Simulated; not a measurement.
# In4Eu2, PBE: a self-consistent calculation at fixed positions

Program: an electronic-structure code (development build), plane waves with its own PAW datasets. The cell matches entry 1524594 of the Crystallography Open Database, at 1.025 times its volume per atom.

## Input

Lengths are in Å, energies in eV and positions fractional. Keys for the starting density, mixing and convergence are left out.

```yaml
crystal:
  lattice:
    - [5.016382, 0.0, 0.0]
    - [-2.508191, 4.344318, 0.0]
    - [0.0, 0.0, 7.934454]
  atoms:
    - { symbol: In, position: [0.3333, 0.6667, 0.454] }
    - { symbol: In, position: [0.6666, 0.3333, 0.954] }
    - { symbol: In, position: [0.3333, 0.6667, 0.046] }
    - { symbol: In, position: [0.6667, 0.3334, 0.546] }
    - { symbol: Eu, position: [0.0, 0.0, 0.25] }
    - { symbol: Eu, position: [0.0, 0.0, 0.75] }
kpoints:
  mp_grid: { grid: [4, 4, 3], shift: [0.0, 0.0, 0.0] }
magnetization:
  spin_polarized: false
scf:
  occupations: { method: fermi_dirac }
  lower_state_search: "off"
hamiltonian:
  pseudopotentials: { kind: paw }
  xc: pbe
basis:
  ecutwfc: 420
```

## Result

- Free energy: -39913.7968 eV per cell, -6652.2995 eV per atom (its zero depends on the PAW datasets)
- Energy extrapolated to zero smearing: -39912.8968 eV per cell
- Valence electrons: 86
- k-points at the start of the run: 17
- Spin: not polarised

Electrons near each atom are the smooth valence density's integral over a sphere (radii in Å: In 1.40, Eu 1.40). The spheres may overlap, only waves up to 11 Å⁻¹ are summed, and the values aren't ionic charges.

| Atom | Electrons |
|---|---|
| In 1 | 11.50 |
| In 2 | 11.50 |
| In 3 | 11.50 |
| In 4 | 11.50 |
| Eu 5 | 14.72 |
| Eu 6 | 14.72 |

Long-wave Fourier components of the smooth valence density, as its integral over the cell times exp(-iG·r), in electrons:

| h k l | d, Å | Re | Im |
|---|---|---|---|
| 0 1 0 | 4.344 | 5.35 | 0.00 |
| 1 0 0 | 4.344 | 5.35 | 0.00 |
| 1 -1 0 | 4.344 | 5.34 | -0.01 |
| 0 0 2 | 3.967 | 7.52 | 0.00 |
| 1 0 1 | 3.811 | -8.99 | 0.00 |
| 1 0 -1 | 3.811 | 8.98 | 0.00 |
| 0 1 1 | 3.811 | 8.99 | 0.00 |
| 0 1 -1 | 3.811 | -8.98 | 0.00 |
| 1 -1 1 | 3.811 | 8.98 | 0.00 |
| 1 -1 -1 | 3.811 | -8.98 | 0.00 |
| 0 1 2 | 2.929 | -31.1 | 0.00 |
| 0 1 -2 | 2.929 | -31.2 | 0.00 |
| 1 0 2 | 2.929 | -31.1 | 0.00 |
| 1 0 -2 | 2.929 | -31.2 | 0.00 |

This state isn't known to be the ground state.
